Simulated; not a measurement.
# Mo2S4, ωPBEh: a self-consistent calculation at fixed positions

Program: an electronic-structure code (development build), plane waves with its own PAW datasets. The cell is strained, with displaced atoms. It was generated, and needn't be a real material.

## Input

Lengths are in Å, energies in eV and positions fractional. Keys for the starting density, mixing and convergence are left out.

```yaml
crystal:
  lattice:
    - [3.133071, 0.004158, -0.000414]
    - [-1.562935, 2.708659, 0.003737]
    - [-0.001654, 0.016264, 12.501043]
  atoms:
    - { symbol: Mo, position: [0.279458, 0.546738, 0.247434], spin: 2.0 }
    - { symbol: Mo, position: [0.6058, 0.254059, 0.739864], spin: 2.0 }
    - { symbol: S, position: [0.350009, 0.660086, 0.631853] }
    - { symbol: S, position: [0.694295, 0.36179, 0.1152] }
    - { symbol: S, position: [0.274934, 0.689285, 0.889758] }
    - { symbol: S, position: [0.656836, 0.394082, 0.374502] }
kpoints:
  mp_grid: { grid: [4, 4, 1], shift: [0, 0, 0] }
magnetization:
  spin_polarized: true
scf:
  occupations: { method: methfessel_paxton, width: 0.0138 }
hamiltonian:
  pseudopotentials: { kind: paw }
  xc: wpbeh
basis:
  ecutwfc: 420
```

## Result

The hybrid ran on the mesh above. Its free energy and density were then corrected to a 7×7×2 mesh, by adding the change that a PBE run showed between the two meshes.

- Free energy: -13527.2507 eV per cell, -2254.5418 eV per atom (its zero depends on the PAW datasets)
- Valence electrons: 52
- k-points at the start of the run: 10
- Spin: collinear
- Total spin moment of the cell: about 0.0 μB

Electrons near each atom are the smooth valence density's integral over a sphere (radii in Å: Mo 1.40, S 1.32). The spheres may overlap, only waves up to 11 Å⁻¹ are summed, and the values aren't ionic charges. The spin moments are the program's own, from other spheres that don't overlap.

| Atom | Electrons | Spin moment, μB |
|---|---|---|
| Mo 1 | 12.99 | 0.06 |
| Mo 2 | 13.08 | 0.00 |
| S 3 | 5.88 | 0.00 |
| S 4 | 5.46 | -0.03 |
| S 5 | 5.23 | 0.00 |
| S 6 | 5.58 | -0.03 |

Long-wave Fourier components of the smooth valence density, as its integral over the cell times exp(-iG·r), in electrons:

| h k l | d, Å | Re | Im |
|---|---|---|---|
| 0 0 1 | 12.501 | 0.15 | 0.00 |
| 0 0 2 | 6.250 | -22.7 | -1.93 |
| 0 0 3 | 4.167 | 3.15 | 0.01 |
| 0 0 4 | 3.125 | 4.92 | 3.31 |
| 1 0 0 | 2.716 | -10.3 | -2.53 |
| 0 1 0 | 2.711 | -11.8 | -4.02 |
| 1 -1 0 | 2.709 | -8.70 | 0.36 |
| 1 0 1 | 2.655 | -4.41 | -4.38 |
| 1 0 -1 | 2.653 | 6.79 | 3.33 |
| 0 1 1 | 2.651 | 4.34 | 7.41 |
| 1 -1 -1 | 2.649 | -8.35 | 4.23 |
| 0 1 -1 | 2.648 | -3.85 | -6.49 |
| 1 -1 1 | 2.647 | 5.99 | -4.10 |
| 0 0 5 | 2.500 | -2.61 | -0.26 |

This state isn't known to be the ground state.
